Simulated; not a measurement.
# F6NaMnCs2, a composed functional: a self-consistent calculation at fixed positions

Program: an electronic-structure code (development build), plane waves with its own PAW datasets. The cell is a slab in vacuum. It was generated, and needn't be a real material.

## Input

Lengths are in Å, energies in eV and positions fractional. Keys for the starting density, mixing and convergence are left out.

```yaml
crystal:
  lattice:
    - [6.133064, 0.0, 0.0]
    - [0.062025, 6.274116, 0.0]
    - [0.0, 0.0, 16.632096]
  atoms:
    - { symbol: F, position: [0.83283, 0.817339, 0.20186] }
    - { symbol: F, position: [0.113741, 0.094376, 0.057228] }
    - { symbol: F, position: [0.400909, 0.379313, 0.206684] }
    - { symbol: F, position: [0.61123, 0.615179, 0.093169] }
    - { symbol: F, position: [0.831073, 0.398479, 0.205287] }
    - { symbol: F, position: [0.405617, 0.822946, 0.206347] }
    - { symbol: Na, position: [0.11436, 0.108693, 0.204868] }
    - { symbol: Mn, position: [0.621505, 0.592666, 0.207019] }
    - { symbol: Cs, position: [0.603596, 0.113213, 0.079235] }
    - { symbol: Cs, position: [0.110868, 0.604528, 0.073624] }
kpoints:
  mp_grid: { grid: [3, 3, 1], shift: [0.0, 0.0, 0.0] }
magnetization:
  spin_polarized: true
scf:
  occupations: { method: fermi_dirac }
hamiltonian:
  pseudopotentials: { kind: paw }
  xc: { exchange: { b88: 0.56, rpw86: 0.44 }, correlation: lda }
basis:
  ecutwfc: 420
```

## Result

- Free energy: -21924.8722 eV per cell, -2192.4872 eV per atom (its zero depends on the PAW datasets)
- Energy extrapolated to zero smearing: -21924.8713 eV per cell
- Valence electrons: 84
- k-points at the start of the run: 5
- Spin: collinear
- Total spin moment of the cell: about 4.0 μB

Electrons near each atom are the smooth valence density's integral over a sphere (radii in Å: F 0.96, Na 1.40, Mn 1.40, Cs 1.40). The spheres may overlap, only waves up to 11 Å⁻¹ are summed, and the values aren't ionic charges. The spin moments are the program's own, from other spheres that don't overlap.

| Atom | Electrons | Spin moment, μB |
|---|---|---|
| F 1 | 6.70 | 0.03 |
| F 2 | 6.67 | 0.00 |
| F 3 | 6.71 | 0.03 |
| F 4 | 6.74 | 0.14 |
| F 5 | 6.76 | 0.06 |
| F 6 | 6.70 | 0.02 |
| Na 7 | 8.16 | 0.00 |
| Mn 8 | 15.27 | 2.97 |
| Cs 9 | 6.70 | 0.00 |
| Cs 10 | 6.69 | 0.00 |

Long-wave Fourier components of the smooth valence density, as its integral over the cell times exp(-iG·r), in electrons:

| h k l | d, Å | Re | Im |
|---|---|---|---|
| 0 0 1 | 16.632 | 41.8 | -63.8 |
| 0 0 2 | 8.316 | -25.7 | -49.9 |
| 0 1 0 | 6.274 | -8.90 | 6.15 |
| 1 0 0 | 6.133 | -8.10 | 7.42 |
| 0 1 1 | 5.870 | 4.91 | 11.2 |
| 0 1 -1 | 5.870 | -7.86 | -8.14 |
| 1 0 1 | 5.754 | 6.85 | 10.2 |
| 1 0 -1 | 5.754 | -9.66 | -7.57 |
| 0 0 3 | 5.544 | -31.5 | 6.68 |
| 0 1 2 | 5.009 | 13.8 | -0.45 |
| 0 1 -2 | 5.009 | 5.46 | -11.0 |
| 1 0 2 | 4.936 | 13.8 | -3.02 |
| 1 0 -2 | 4.936 | 3.62 | -13.4 |
| 1 1 0 | 4.407 | 3.52 | -22.7 |

This state isn't known to be the ground state.
